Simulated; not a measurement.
# Si4Os4Ho2, PBE: a self-consistent calculation at fixed positions

Program: an electronic-structure code (development build), plane waves with its own PAW datasets. The cell is strained, with displaced atoms. It was generated, and needn't be a real material.

## Input

Lengths are in Å, energies in eV and positions fractional. Keys for the starting density, mixing and convergence are left out.

```yaml
crystal:
  lattice:
    - [-2.240142, 2.249395, 4.883246]
    - [4.187464, -0.02771, -0.113117]
    - [2.184721, 5.79231, -4.49904]
  atoms:
    - { symbol: Si, position: [0.130642, 0.419532, 0.314547] }
    - { symbol: Si, position: [0.561737, 0.395481, 0.806918] }
    - { symbol: Si, position: [0.411427, 0.626801, 0.156629] }
    - { symbol: Si, position: [0.976743, 0.628146, 0.690836] }
    - { symbol: Os, position: [0.113362, 0.23318, 0.624937] }
    - { symbol: Os, position: [0.644717, 0.275894, 0.13242] }
    - { symbol: Os, position: [0.383616, 0.746537, 0.888677] }
    - { symbol: Os, position: [0.869357, 0.767994, 0.38177] }
    - { symbol: Ho, position: [0.992848, 0.003139, 0.986925] }
    - { symbol: Ho, position: [0.493517, 0.970266, 0.477968] }
kpoints:
  mp_grid: { grid: [4, 5, 3], shift: [0.5, 0.0, 0.0] }
magnetization:
  spin_polarized: false
scf:
  occupations: { method: fermi_dirac }
  lower_state_search: "off"
hamiltonian:
  pseudopotentials: { kind: paw }
  xc: pbe
basis:
  ecutwfc: 420
```

## Result

- Free energy: -70717.1507 eV per cell, -7071.7151 eV per atom (its zero depends on the PAW datasets)
- Energy extrapolated to zero smearing: -70716.4479 eV per cell
- Valence electrons: 122
- k-points at the start of the run: 30
- Spin: not polarised

Electrons near each atom are the smooth valence density's integral over a sphere (radii in Å: Si 1.40, Os 1.40, Ho 1.40). The spheres may overlap, only waves up to 11 Å⁻¹ are summed, and the values aren't ionic charges.

| Atom | Electrons |
|---|---|
| Si 1 | 4.14 |
| Si 2 | 4.05 |
| Si 3 | 5.21 |
| Si 4 | 4.60 |
| Os 5 | 15.32 |
| Os 6 | 15.11 |
| Os 7 | 15.58 |
| Os 8 | 15.08 |
| Ho 9 | 19.07 |
| Ho 10 | 19.09 |

Long-wave Fourier components of the smooth valence density, as its integral over the cell times exp(-iG·r), in electrons:

| h k l | d, Å | Re | Im |
|---|---|---|---|
| 0 0 1 | 7.135 | 0.52 | -1.64 |
| 1 0 0 | 5.187 | 0.77 | 0.69 |
| 1 0 -1 | 4.709 | -15.7 | -3.86 |
| 1 -1 -1 | 3.902 | 24.2 | -4.52 |
| 1 0 1 | 3.820 | 24.7 | 5.11 |
| 0 1 0 | 3.748 | 25.6 | 3.42 |
| 1 -1 0 | 3.718 | 2.17 | 5.08 |
| 0 1 1 | 3.622 | -2.32 | -1.80 |
| 0 0 2 | 3.568 | 27.1 | 6.12 |
| 1 0 -2 | 3.292 | -0.56 | 2.89 |
| 1 -1 -2 | 3.189 | 3.24 | 4.70 |
| 0 1 -1 | 3.080 | -2.90 | -2.21 |
| 1 -1 1 | 2.907 | -4.78 | 2.88 |
| 0 1 2 | 2.880 | -5.70 | 12.2 |

This state isn't known to be the ground state.
